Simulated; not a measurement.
# F6KCs2, r2SCAN: a self-consistent calculation at fixed positions

Program: an electronic-structure code (development build), plane waves with its own PAW datasets. The cell is a crystal's, with a point defect. It was generated, and needn't be a real material.

## Input

Lengths are in Å, energies in eV and positions fractional. Keys for the starting density, mixing and convergence are left out.

```yaml
crystal:
  lattice:
    - [0.063166, 4.695217, 4.527215]
    - [4.714971, 0.070944, 4.519437]
    - [4.734693, 4.707161, 0.051223]
  atoms:
    - { symbol: F, position: [0.772476, 0.2692, 0.21978] }
    - { symbol: F, position: [0.17077, 0.740471, 0.268227] }
    - { symbol: F, position: [0.212201, 0.770056, 0.75193] }
    - { symbol: F, position: [0.795654, 0.209647, 0.742512] }
    - { symbol: F, position: [0.235842, 0.153669, 0.845321] }
    - { symbol: F, position: [0.756702, 0.858686, 0.190986] }
    - { symbol: K, position: [0.52709, 0.488931, 0.48251] }
    - { symbol: Cs, position: [0.258706, 0.264951, 0.27302] }
    - { symbol: Cs, position: [0.758558, 0.785507, 0.768269] }
kpoints:
  mp_grid: { grid: [4, 4, 4], shift: [0.0, 0.0, 0.5] }
magnetization:
  spin_polarized: false
scf:
  occupations: { method: fermi_dirac }
  lower_state_search: "off"
hamiltonian:
  pseudopotentials: { kind: paw }
  xc: r2scan
basis:
  ecutwfc: 500
```

## Result

- Free energy: -17769.8703 eV per cell, -1974.4300 eV per atom (its zero depends on the PAW datasets)
- Energy extrapolated to zero smearing: -17769.5199 eV per cell
- Valence electrons: 69
- k-points at the start of the run: 32
- Spin: not polarised

Electrons near each atom are the smooth valence density's integral over a sphere (radii in Å: F 0.96, K 1.40, Cs 1.40). The spheres may overlap, only waves up to 11 Å⁻¹ are summed, and the values aren't ionic charges.

| Atom | Electrons |
|---|---|
| F 1 | 6.54 |
| F 2 | 6.50 |
| F 3 | 6.52 |
| F 4 | 6.53 |
| F 5 | 6.47 |
| F 6 | 6.47 |
| K 7 | 7.91 |
| Cs 8 | 6.67 |
| Cs 9 | 6.68 |

Long-wave Fourier components of the smooth valence density, as its integral over the cell times exp(-iG·r), in electrons:

| h k l | d, Å | Re | Im |
|---|---|---|---|
| 1 1 1 | 5.401 | -3.17 | 0.37 |
| 0 0 1 | 5.321 | -0.86 | -1.28 |
| 1 0 0 | 5.306 | 1.37 | 1.89 |
| 0 1 0 | 5.293 | 2.89 | -0.75 |
| 0 1 1 | 4.692 | 8.38 | 4.38 |
| 1 0 1 | 4.665 | 8.15 | 1.41 |
| 1 1 0 | 4.497 | 11.0 | 3.90 |
| 1 1 2 | 3.338 | 0.10 | -8.71 |
| 1 -1 0 | 3.280 | 0.67 | -1.35 |
| 1 2 1 | 3.262 | 3.50 | 3.82 |
| 2 1 1 | 3.259 | 3.17 | -4.80 |
| 1 0 -1 | 3.232 | 1.64 | -0.45 |
| 0 1 -1 | 3.217 | 7.27 | -5.31 |
| 1 2 2 | 2.841 | -0.34 | -2.12 |

This state isn't known to be the ground state.
